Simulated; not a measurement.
# Ru2Sc, a composed functional: a self-consistent calculation at fixed positions

Program: an electronic-structure code (development build), plane waves with its own PAW datasets. The cell is a known structure type with other elements put in, at an estimated volume. It was generated, and needn't be a real material.

## Input

Lengths are in Å, energies in eV and positions fractional. Keys for the starting density, mixing and convergence are left out.

```yaml
crystal:
  lattice:
    - [0.0, 3.139616, 0.0]
    - [3.139616, 0.0, 0.0]
    - [1.569808, 1.569808, -5.517356]
  atoms:
    - { symbol: Ru, position: [0.34, 0.34, 0.32] }
    - { symbol: Ru, position: [0.66, 0.66, 0.68] }
    - { symbol: Sc, position: [0.0, 0.0, 0.0] }
kpoints:
  mp_grid: { grid: [4, 4, 2], shift: [0, 0, 0] }
magnetization:
  spin_polarized: false
scf:
  occupations: { method: fermi_dirac }
hamiltonian:
  pseudopotentials: { kind: paw }
  xc: { exchange: pbe, correlation: pbe, exx: { coeff: 0.21 } }
basis:
  ecutwfc: 420
```

## Result

The hybrid ran on the mesh above. Its free energy and density were then corrected to a 6×6×3 mesh, by adding the change that a PBE run showed between the two meshes.

- Free energy: -13894.6741 eV per cell, -4631.5580 eV per atom (its zero depends on the PAW datasets)
- Valence electrons: 43
- k-points at the start of the run: 14
- Spin: not polarised

Electrons near each atom are the smooth valence density's integral over a sphere (radii in Å: Ru 1.40, Sc 1.40). The spheres may overlap, only waves up to 11 Å⁻¹ are summed, and the values aren't ionic charges.

| Atom | Electrons |
|---|---|
| Ru 1 | 14.86 |
| Ru 2 | 14.86 |
| Sc 3 | 9.65 |

Long-wave Fourier components of the smooth valence density, as its integral over the cell times exp(-iG·r), in electrons:

| h k l | d, Å | Re | Im |
|---|---|---|---|
| 0 0 1 | 5.517 | -2.56 | 0.00 |
| 0 1 0 | 3.020 | -4.08 | 0.00 |
| 0 1 1 | 3.020 | -4.08 | 0.00 |
| 1 0 0 | 3.020 | -4.08 | 0.00 |
| 1 0 1 | 3.020 | -4.08 | 0.00 |
| 0 0 2 | 2.759 | -5.62 | 0.00 |
| 0 1 2 | 2.388 | 19.8 | 0.00 |
| 0 1 -1 | 2.388 | 19.8 | 0.00 |
| 1 0 2 | 2.388 | 19.8 | 0.00 |
| 1 0 -1 | 2.388 | 19.8 | 0.00 |
| 1 1 1 | 2.220 | 18.0 | 0.00 |
| 1 -1 0 | 2.220 | 18.1 | 0.00 |
| 1 1 0 | 2.060 | -0.88 | 0.00 |
| 1 1 2 | 2.060 | -0.89 | 0.00 |

This state isn't known to be the ground state.
